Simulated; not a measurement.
# K2As7PO12Br2, r2SCAN: a self-consistent calculation at fixed positions

Program: an electronic-structure code (development build), plane waves with its own PAW datasets. The cell is a crystal's, with a point defect. It was generated, and needn't be a real material.

## Input

Lengths are in Å, energies in eV and positions fractional. Keys for the starting density, mixing and convergence are left out.

```yaml
crystal:
  lattice:
    - [7.864917, 4.740054, 0.21806]
    - [-2.505946, 4.539669, -0.058855]
    - [5.421286, 0.120597, 8.767788]
  atoms:
    - { symbol: K, position: [0.241, 0.778576, 0.500355] }
    - { symbol: K, position: [0.764077, 0.245718, 0.499367] }
    - { symbol: As, position: [0.071463, 0.615564, 0.193975] }
    - { symbol: As, position: [0.565301, 0.116556, 0.207067] }
    - { symbol: As, position: [0.244374, 0.102162, 0.198179] }
    - { symbol: As, position: [0.734907, 0.576523, 0.201473] }
    - { symbol: As, position: [0.260249, 0.403096, 0.798093] }
    - { symbol: As, position: [0.781458, 0.892363, 0.799496] }
    - { symbol: P, position: [0.440169, 0.908281, 0.795779] }
    - { symbol: As, position: [0.948959, 0.410488, 0.787396] }
    - { symbol: O, position: [0.097016, 0.887881, 0.310661] }
    - { symbol: O, position: [0.575724, 0.418562, 0.329146] }
    - { symbol: O, position: [0.079617, 0.409314, 0.324633] }
    - { symbol: O, position: [0.593626, 0.914847, 0.316939] }
    - { symbol: O, position: [0.334742, 0.169135, 0.319522] }
    - { symbol: O, position: [0.829176, 0.668424, 0.320409] }
    - { symbol: O, position: [0.154603, 0.333048, 0.67962] }
    - { symbol: O, position: [0.667883, 0.853486, 0.682613] }
    - { symbol: O, position: [0.404722, 0.102245, 0.68611] }
    - { symbol: O, position: [0.91197, 0.585605, 0.686352] }
    - { symbol: O, position: [0.399472, 0.592138, 0.683947] }
    - { symbol: O, position: [0.922553, 0.084565, 0.67245] }
    - { symbol: Br, position: [0.991384, 0.007552, 0.003116] }
    - { symbol: Br, position: [0.505797, 0.498797, 0.994857] }
kpoints:
  mp_grid: { grid: [3, 4, 2], shift: [0.5, 0.0, 0.5] }
magnetization:
  spin_polarized: false
scf:
  occupations: { method: fermi_dirac }
  lower_state_search: "off"
hamiltonian:
  pseudopotentials: { kind: paw }
  xc: r2scan
total_charge: 2
basis:
  ecutwfc: 500
```

## Result

- Free energy: -50314.9704 eV per cell, -2096.4571 eV per atom (its zero depends on the PAW datasets)
- Energy extrapolated to zero smearing: -50314.8158 eV per cell
- Valence electrons: 212
- k-points at the start of the run: 12
- Spin: not polarised

Electrons near each atom are the smooth valence density's integral over a sphere (radii in Å: K 1.40, As 1.40, P 1.39, O 0.95, Br 1.40). The spheres may overlap, only waves up to 11 Å⁻¹ are summed, and the values aren't ionic charges.

| Atom | Electrons |
|---|---|
| K 1 | 7.79 |
| K 2 | 7.78 |
| As 3 | 14.73 |
| As 4 | 14.95 |
| As 5 | 14.71 |
| As 6 | 14.81 |
| As 7 | 15.05 |
| As 8 | 14.87 |
| P 9 | 4.93 |
| As 10 | 15.76 |
| O 11 | 5.78 |
| O 12 | 5.76 |
| O 13 | 5.66 |
| O 14 | 5.71 |
| O 15 | 5.76 |
| O 16 | 5.69 |
| O 17 | 5.89 |
| O 18 | 5.65 |
| O 19 | 5.77 |
| O 20 | 5.95 |
| O 21 | 5.67 |
| O 22 | 5.68 |
| Br 23 | 5.93 |
| Br 24 | 5.92 |

Long-wave Fourier components of the smooth valence density, as its integral over the cell times exp(-iG·r), in electrons:

| h k l | d, Å | Re | Im |
|---|---|---|---|
| 0 0 1 | 8.620 | -3.10 | -8.64 |
| 1 0 1 | 8.265 | -0.64 | 13.0 |
| 1 0 0 | 7.934 | 11.9 | 1.85 |
| 0 1 -1 | 4.995 | -7.25 | 6.80 |
| 1 0 2 | 4.981 | -10.0 | 0.27 |
| 0 1 0 | 4.928 | -8.17 | -6.36 |
| 1 0 -1 | 4.765 | 3.92 | -11.5 |
| 1 1 0 | 4.587 | -40.5 | 10.2 |
| 2 0 1 | 4.584 | -40.4 | -5.35 |
| 1 -1 1 | 4.437 | -44.4 | 8.61 |
| 0 0 2 | 4.310 | -87.7 | -6.44 |
| 2 0 2 | 4.133 | -0.20 | 1.89 |
| 1 1 1 | 4.055 | -15.0 | 4.10 |
| 1 1 -1 | 4.044 | -0.27 | 4.44 |

This state isn't known to be the ground state.
